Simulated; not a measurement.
# Gd10Ru4, PBE: a self-consistent calculation at fixed positions

Program: an electronic-structure code (development build), plane waves with its own PAW datasets. The cell is a known structure type with other elements put in, then strained and with its atoms displaced. It was generated, and needn't be a real material.

## Input

Lengths are in Å, energies in eV and positions fractional. Keys for the starting density, mixing and convergence are left out.

```yaml
crystal:
  lattice:
    - [-0.175834, 6.563562, -0.226122]
    - [8.386425, -3.50064, 0.206415]
    - [0.885074, 0.233246, -7.368267]
  atoms:
    - { symbol: Gd, position: [0.20085, 0.183365, 0.580389] }
    - { symbol: Gd, position: [0.034291, 0.819137, 0.916416] }
    - { symbol: Gd, position: [0.785756, 0.811017, 0.422802] }
    - { symbol: Gd, position: [0.97133, 0.184176, 0.086931] }
    - { symbol: Ru, position: [0.399227, 0.221396, 0.92999] }
    - { symbol: Ru, position: [0.178802, 0.779403, 0.582075] }
    - { symbol: Ru, position: [0.600605, 0.77799, 0.075148] }
    - { symbol: Ru, position: [0.816395, 0.216155, 0.42693] }
    - { symbol: Gd, position: [0.58459, 0.008512, 0.751162] }
    - { symbol: Gd, position: [0.418284, 0.003225, 0.250844] }
    - { symbol: Gd, position: [0.791999, 0.438813, 0.687305] }
    - { symbol: Gd, position: [0.359402, 0.562618, 0.810538] }
    - { symbol: Gd, position: [0.204222, 0.560703, 0.316792] }
    - { symbol: Gd, position: [0.647195, 0.432417, 0.184703] }
kpoints:
  mp_grid: { grid: [3, 3, 3], shift: [0.0, 0.0, 0.5] }
magnetization:
  spin_polarized: false
scf:
  occupations: { method: fermi_dirac }
  lower_state_search: "off"
hamiltonian:
  pseudopotentials: { kind: paw }
  xc: pbe
basis:
  ecutwfc: 420
```

## Result

- Free energy: -116769.8069 eV per cell, -8340.7005 eV per atom (its zero depends on the PAW datasets)
- Energy extrapolated to zero smearing: -116765.6478 eV per cell
- Valence electrons: 244
- k-points at the start of the run: 14
- Spin: not polarised

Electrons near each atom are the smooth valence density's integral over a sphere (radii in Å: Gd 1.40, Ru 1.40). The spheres may overlap, only waves up to 11 Å⁻¹ are summed, and the values aren't ionic charges.

| Atom | Electrons |
|---|---|
| Gd 1 | 15.83 |
| Gd 2 | 15.90 |
| Gd 3 | 15.82 |
| Gd 4 | 15.90 |
| Ru 5 | 15.08 |
| Ru 6 | 15.07 |
| Ru 7 | 15.04 |
| Ru 8 | 15.10 |
| Gd 9 | 15.90 |
| Gd 10 | 15.89 |
| Gd 11 | 15.87 |
| Gd 12 | 15.83 |
| Gd 13 | 15.86 |
| Gd 14 | 15.84 |

Long-wave Fourier components of the smooth valence density, as its integral over the cell times exp(-iG·r), in electrons:

| h k l | d, Å | Re | Im |
|---|---|---|---|
| 0 1 0 | 8.239 | 9.77 | -1.56 |
| 0 0 1 | 7.365 | -0.52 | 0.66 |
| 1 -1 0 | 6.213 | -11.0 | -0.58 |
| 1 0 0 | 5.960 | -10.0 | 0.71 |
| 0 1 1 | 5.821 | -1.46 | -0.83 |
| 0 1 -1 | 5.211 | 2.06 | -0.41 |
| 1 0 1 | 4.884 | -6.11 | -0.21 |
| 1 -1 1 | 4.804 | 34.7 | -1.64 |
| 1 -1 -1 | 4.695 | 4.29 | -1.86 |
| 1 0 -1 | 4.417 | -35.2 | -1.01 |
| 1 -2 0 | 4.339 | 1.48 | -1.37 |
| 0 2 0 | 4.120 | -18.1 | -2.32 |
| 1 1 0 | 4.087 | 4.16 | -0.05 |
| 1 -2 -1 | 3.809 | 13.2 | 2.62 |

This state isn't known to be the ground state.
